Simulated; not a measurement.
# Ca7F16, r2SCAN: a self-consistent calculation at fixed positions

Program: an electronic-structure code (development build), plane waves with its own PAW datasets. The cell is a crystal's, with a point defect. It was generated, and needn't be a real material.

## Input

Lengths are in Å, energies in eV and positions fractional. Keys for the starting density, mixing and convergence are left out.

```yaml
crystal:
  lattice:
    - [0.0, 5.46872611, 5.46872611]
    - [5.46872611, 0.0, 5.46872611]
    - [5.46872611, 5.46872611, 0.0]
  atoms:
    - { symbol: Ca, position: [0.0, 0.0, 0.5] }
    - { symbol: Ca, position: [0.0, 0.5, 0.0] }
    - { symbol: Ca, position: [0.0, 0.5, 0.5] }
    - { symbol: Ca, position: [0.5, 0.0, 0.0] }
    - { symbol: Ca, position: [0.5, 0.0, 0.5] }
    - { symbol: Ca, position: [0.5, 0.5, 0.0] }
    - { symbol: Ca, position: [0.5, 0.5, 0.5] }
    - { symbol: F, position: [0.132354355, 0.132354355, 0.132354355], spin: 0.125 }
    - { symbol: F, position: [0.132354355, 0.132354355, 0.602936935], spin: 0.125 }
    - { symbol: F, position: [0.132354355, 0.602936935, 0.132354355], spin: 0.125 }
    - { symbol: F, position: [0.125, 0.625, 0.625] }
    - { symbol: F, position: [0.602936935, 0.132354355, 0.132354355], spin: 0.125 }
    - { symbol: F, position: [0.625, 0.125, 0.625] }
    - { symbol: F, position: [0.625, 0.625, 0.125] }
    - { symbol: F, position: [0.625, 0.625, 0.625] }
    - { symbol: F, position: [0.375, 0.375, 0.375] }
    - { symbol: F, position: [0.375, 0.375, 0.875] }
    - { symbol: F, position: [0.375, 0.875, 0.375] }
    - { symbol: F, position: [0.397063065, 0.867645645, 0.867645645], spin: 0.125 }
    - { symbol: F, position: [0.875, 0.375, 0.375] }
    - { symbol: F, position: [0.867645645, 0.397063065, 0.867645645], spin: 0.125 }
    - { symbol: F, position: [0.867645645, 0.867645645, 0.397063065], spin: 0.125 }
    - { symbol: F, position: [0.867645645, 0.867645645, 0.867645645], spin: 0.125 }
kpoints:
  mp_grid: { grid: [3, 3, 3], shift: [0.0, 0.0, 0.0] }
magnetization:
  spin_polarized: true
scf:
  occupations: { method: fermi_dirac }
hamiltonian:
  pseudopotentials: { kind: paw }
  xc: r2scan
basis:
  ecutwfc: 500
total_charge: -1
```

## Result

- Free energy: -25746.4978 eV per cell, -1119.4129 eV per atom (its zero depends on the PAW datasets)
- Energy extrapolated to zero smearing: -25746.3526 eV per cell
- Valence electrons: 183
- k-points at the start of the run: 4
- Spin: collinear
- Total spin moment of the cell: about 0.8 μB

Electrons near each atom are the smooth valence density's integral over a sphere (radii in Å: Ca 1.40, F 0.96). The spheres may overlap, only waves up to 11 Å⁻¹ are summed, and the values aren't ionic charges. The spin moments are the program's own, from other spheres that don't overlap.

| Atom | Electrons | Spin moment, μB |
|---|---|---|
| Ca 1 | 8.53 | 0.00 |
| Ca 2 | 8.53 | 0.00 |
| Ca 3 | 8.53 | 0.00 |
| Ca 4 | 8.53 | 0.00 |
| Ca 5 | 8.53 | 0.00 |
| Ca 6 | 8.53 | 0.00 |
| Ca 7 | 8.49 | 0.00 |
| F 8 | 6.72 | 0.09 |
| F 9 | 6.72 | 0.09 |
| F 10 | 6.72 | 0.09 |
| F 11 | 6.77 | 0.02 |
| F 12 | 6.72 | 0.09 |
| F 13 | 6.77 | 0.02 |
| F 14 | 6.77 | 0.02 |
| F 15 | 6.77 | 0.02 |
| F 16 | 6.77 | 0.02 |
| F 17 | 6.77 | 0.02 |
| F 18 | 6.77 | 0.02 |
| F 19 | 6.72 | 0.09 |
| F 20 | 6.77 | 0.02 |
| F 21 | 6.72 | 0.09 |
| F 22 | 6.72 | 0.09 |
| F 23 | 6.72 | 0.09 |

Long-wave Fourier components of the smooth valence density, as its integral over the cell times exp(-iG·r), in electrons:

| h k l | d, Å | Re | Im |
|---|---|---|---|
| 0 0 1 | 6.315 | -10.7 | 0.00 |
| 0 1 0 | 6.315 | -10.7 | 0.00 |
| 1 0 0 | 6.315 | -10.7 | 0.00 |
| 1 1 1 | 6.315 | -10.7 | 0.00 |
| 0 1 1 | 5.469 | -12.8 | 0.00 |
| 1 0 1 | 5.469 | -12.8 | 0.00 |
| 1 1 0 | 5.469 | -12.8 | 0.00 |
| 0 1 -1 | 3.867 | -6.20 | 0.00 |
| 1 0 -1 | 3.867 | -6.20 | 0.00 |
| 1 1 2 | 3.867 | -6.20 | 0.00 |
| 1 2 1 | 3.867 | -6.20 | 0.00 |
| 1 -1 0 | 3.867 | -6.20 | 0.00 |
| 2 1 1 | 3.867 | -6.20 | 0.00 |
| 0 1 2 | 3.298 | -6.39 | 0.00 |

This state isn't known to be the ground state.
